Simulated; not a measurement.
# Y2Fe2S4, PBEsol: a self-consistent calculation at fixed positions

Program: an electronic-structure code (development build), plane waves with its own PAW datasets. The cell is a known structure type with other elements put in, then strained and with its atoms displaced. It was generated, and needn't be a real material.

## Input

Lengths are in Å, energies in eV and positions fractional. Keys for the starting density, mixing and convergence are left out.

```yaml
crystal:
  lattice:
    - [0.135089, 5.300779, 0.085213]
    - [5.778307, -2.502096, 0.002594]
    - [2.766382, 2.622346, -6.04872]
  atoms:
    - { symbol: "Y", position: [0.03709, 0.694601, 0.630617] }
    - { symbol: "Y", position: [0.952481, 0.290072, 0.372523] }
    - { symbol: Fe, position: [0.251429, 0.001693, 0.005493] }
    - { symbol: Fe, position: [0.718978, 0.984491, 0.008205] }
    - { symbol: S, position: [0.263305, 0.228768, 0.681565] }
    - { symbol: S, position: [0.72819, 0.774682, 0.296392] }
    - { symbol: S, position: [0.426596, 0.73207, 0.920275] }
    - { symbol: S, position: [0.613674, 0.237195, 0.082232] }
kpoints:
  mp_grid: { grid: [4, 4, 3], shift: [0.0, 0.5, 0.5] }
magnetization:
  spin_polarized: false
scf:
  occupations: { method: fermi_dirac }
  lower_state_search: "off"
hamiltonian:
  pseudopotentials: { kind: paw }
  xc: pbesol
basis:
  ecutwfc: 420
```

## Result

- Free energy: -20031.3316 eV per cell, -2503.9164 eV per atom (its zero depends on the PAW datasets)
- Energy extrapolated to zero smearing: -20031.1539 eV per cell
- Valence electrons: 78
- k-points at the start of the run: 24
- Spin: not polarised

Electrons near each atom are the smooth valence density's integral over a sphere (radii in Å: Y 1.40, Fe 1.40, S 1.32). The spheres may overlap, only waves up to 11 Å⁻¹ are summed, and the values aren't ionic charges.

| Atom | Electrons |
|---|---|
| Y 1 | 8.60 |
| Y 2 | 8.61 |
| Fe 3 | 15.75 |
| Fe 4 | 16.36 |
| S 5 | 5.15 |
| S 6 | 5.25 |
| S 7 | 5.37 |
| S 8 | 5.57 |

Long-wave Fourier components of the smooth valence density, as its integral over the cell times exp(-iG·r), in electrons:

| h k l | d, Å | Re | Im |
|---|---|---|---|
| 0 0 1 | 6.110 | 22.4 | -1.45 |
| 0 1 0 | 5.356 | 24.7 | 0.96 |
| 0 1 1 | 5.179 | 23.8 | -0.22 |
| 1 0 1 | 4.773 | -5.36 | 1.04 |
| 1 -1 0 | 4.656 | -5.61 | 1.41 |
| 1 0 0 | 4.298 | 3.46 | 1.01 |
| 1 -1 1 | 4.074 | 4.95 | 1.16 |
| 1 -1 -1 | 3.419 | -8.31 | 0.08 |
| 0 1 -1 | 3.410 | 31.6 | 3.55 |
| 1 0 2 | 3.386 | -9.06 | -0.68 |
| 0 1 2 | 3.274 | 25.1 | -1.76 |
| 1 1 1 | 3.207 | -3.71 | -0.87 |
| 0 0 2 | 3.055 | 21.3 | -2.60 |
| 1 -2 0 | 3.045 | -0.23 | -0.89 |

This state isn't known to be the ground state.
